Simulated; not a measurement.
# As8Zn8, r2SCAN: a self-consistent calculation at fixed positions

Program: an electronic-structure code (development build), plane waves with its own PAW datasets. The cell is a slab in vacuum. It was generated, and needn't be a real material.

## Input

Lengths are in Å, energies in eV and positions fractional. Keys for the starting density, mixing and convergence are left out.

```yaml
crystal:
  lattice:
    - [5.790081, 0.0, 0.0]
    - [0.02232, -7.726537, 0.0]
    - [0.0, 0.0, 15.934919]
  atoms:
    - { symbol: As, position: [0.149926, 0.088228, 0.031387] }
    - { symbol: As, position: [0.379414, 0.583186, 0.439013] }
    - { symbol: As, position: [0.650641, 0.901632, 0.202138] }
    - { symbol: As, position: [0.869703, 0.397885, 0.267621] }
    - { symbol: As, position: [0.863406, 0.895465, 0.437972] }
    - { symbol: As, position: [0.656769, 0.39274, 0.029785] }
    - { symbol: As, position: [0.355103, 0.097843, 0.268409] }
    - { symbol: As, position: [0.155939, 0.604037, 0.209149] }
    - { symbol: Zn, position: [0.549916, 0.624971, 0.292764] }
    - { symbol: Zn, position: [0.969824, 0.132512, 0.177877] }
    - { symbol: Zn, position: [0.047996, 0.349979, 0.41] }
    - { symbol: Zn, position: [0.45077, 0.879451, 0.066661] }
    - { symbol: Zn, position: [0.458072, 0.367387, 0.171753] }
    - { symbol: Zn, position: [0.033083, 0.857887, 0.288051] }
    - { symbol: Zn, position: [0.942045, 0.649366, 0.050287] }
    - { symbol: Zn, position: [0.525661, 0.13225, 0.408488] }
kpoints:
  mp_grid: { grid: [3, 3, 1], shift: [0.0, 0.5, 0.0] }
magnetization:
  spin_polarized: false
scf:
  occupations: { method: fermi_dirac }
  lower_state_search: "off"
hamiltonian:
  pseudopotentials: { kind: paw }
  xc: r2scan
basis:
  ecutwfc: 500
```

## Result

- Free energy: -65514.8889 eV per cell, -4094.6806 eV per atom (its zero depends on the PAW datasets)
- Energy extrapolated to zero smearing: -65514.7023 eV per cell
- Valence electrons: 216
- k-points at the start of the run: 5
- Spin: not polarised

Electrons near each atom are the smooth valence density's integral over a sphere (radii in Å: As 1.40, Zn 1.40). The spheres may overlap, only waves up to 11 Å⁻¹ are summed, and the values aren't ionic charges.

| Atom | Electrons |
|---|---|
| As 1 | 13.76 |
| As 2 | 13.69 |
| As 3 | 14.11 |
| As 4 | 14.09 |
| As 5 | 13.67 |
| As 6 | 13.70 |
| As 7 | 14.08 |
| As 8 | 14.07 |
| Zn 9 | 11.17 |
| Zn 10 | 11.17 |
| Zn 11 | 10.91 |
| Zn 12 | 11.04 |
| Zn 13 | 11.10 |
| Zn 14 | 11.24 |
| Zn 15 | 10.83 |
| Zn 16 | 10.93 |

Long-wave Fourier components of the smooth valence density, as its integral over the cell times exp(-iG·r), in electrons:

| h k l | d, Å | Re | Im |
|---|---|---|---|
| 0 0 1 | 15.935 | 13.3 | -139 |
| 0 0 2 | 7.968 | -11.9 | -1.32 |
| 0 1 0 | 7.726 | 2.05 | -0.94 |
| 0 1 1 | 6.952 | 3.31 | -6.86 |
| 0 1 -1 | 6.952 | 2.54 | -3.94 |
| 1 0 0 | 5.790 | 0.01 | -0.37 |
| 0 1 2 | 5.547 | 1.40 | -4.94 |
| 0 1 -2 | 5.547 | -0.39 | 2.05 |
| 1 0 1 | 5.442 | -0.03 | 1.17 |
| 1 0 -1 | 5.442 | 2.55 | 1.03 |
| 0 0 3 | 5.312 | 6.83 | -16.8 |
| 1 0 2 | 4.684 | -1.42 | 3.07 |
| 1 0 -2 | 4.684 | -1.18 | 0.85 |
| 1 1 0 | 4.640 | -0.32 | -1.07 |

This state isn't known to be the ground state.
